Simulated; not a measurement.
# Ti2Tl2O8, r2SCAN with spin-orbit coupling: a self-consistent calculation at fixed positions

Program: an electronic-structure code (development build), plane waves with its own PAW datasets. The cell is a known structure type with other elements put in, at an estimated volume. It was generated, and needn't be a real material.

## Input

Lengths are in Å, energies in eV and positions fractional. Keys for the starting density, mixing and convergence are left out.

```yaml
crystal:
  lattice:
    - [0.0, 5.227418, 0.0]
    - [5.227418, 0.0, 0.0]
    - [2.613709, 2.613709, -5.67554]
  atoms:
    - { symbol: Ti, position: [0.375, 0.125, 0.75] }
    - { symbol: Ti, position: [0.625, 0.875, 0.25] }
    - { symbol: Tl, position: [0.875, 0.625, 0.75] }
    - { symbol: Tl, position: [0.125, 0.375, 0.25] }
    - { symbol: O, position: [0.1331, 0.2821, 0.9158] }
    - { symbol: O, position: [0.7821, 0.9511, 0.4158] }
    - { symbol: O, position: [0.4511, 0.8021, 0.9158] }
    - { symbol: O, position: [0.3021, 0.6331, 0.4158] }
    - { symbol: O, position: [0.8669, 0.7179, 0.0842] }
    - { symbol: O, position: [0.2179, 0.0489, 0.5842] }
    - { symbol: O, position: [0.5489, 0.1979, 0.0842] }
    - { symbol: O, position: [0.6979, 0.3669, 0.5842] }
kpoints:
  mp_grid: { grid: [4, 4, 3], shift: [0.5, 0.5, 0.0] }
magnetization:
  noncollinear: true
  spin_orbit: true
scf:
  occupations: { method: fermi_dirac }
hamiltonian:
  pseudopotentials: { kind: paw_fr }
  xc: r2scan
basis:
  ecutwfc: 500
```

## Result

- Free energy: -32405.0709 eV per cell, -2700.4226 eV per atom (its zero depends on the PAW datasets)
- Energy extrapolated to zero smearing: -32404.8960 eV per cell
- Valence electrons: 98
- k-points at the start of the run: 24
- Spin: spinor wavefunctions, with every site's spin moment under 0.01 μB

Electrons near each atom are the smooth valence density's integral over a sphere (radii in Å: Ti 1.40, Tl 1.40, O 0.95). The spheres may overlap, only waves up to 11 Å⁻¹ are summed, and the values aren't ionic charges.

| Atom | Electrons |
|---|---|
| Ti 1 | 12.90 |
| Ti 2 | 12.90 |
| Tl 3 | 10.93 |
| Tl 4 | 10.93 |
| O 5 | 5.65 |
| O 6 | 5.65 |
| O 7 | 5.65 |
| O 8 | 5.65 |
| O 9 | 5.65 |
| O 10 | 5.65 |
| O 11 | 5.65 |
| O 12 | 5.65 |

Long-wave Fourier components of the smooth valence density, as its integral over the cell times exp(-iG·r), in electrons:

| h k l | d, Å | Re | Im |
|---|---|---|---|
| 0 1 0 | 4.748 | 3.98 | 0.00 |
| 0 1 1 | 4.748 | 3.98 | 0.00 |
| 1 0 0 | 4.748 | -3.98 | 0.00 |
| 1 0 1 | 4.748 | 3.98 | 0.00 |
| 1 1 0 | 3.097 | -29.4 | 0.00 |
| 1 1 2 | 3.097 | 29.4 | 0.00 |
| 1 -1 1 | 3.097 | 29.4 | 0.00 |
| 1 -1 -1 | 3.097 | -29.4 | 0.00 |
| 0 1 2 | 3.065 | -6.68 | 0.00 |
| 0 1 -1 | 3.065 | -6.68 | 0.00 |
| 1 0 2 | 3.065 | 6.68 | 0.00 |
| 1 0 -1 | 3.065 | -6.68 | 0.00 |
| 0 0 2 | 2.838 | -9.89 | 0.00 |
| 0 2 1 | 2.614 | 1.90 | 0.00 |

A later search on this cell and these settings reached a lower state, so the state above isn't the ground state.
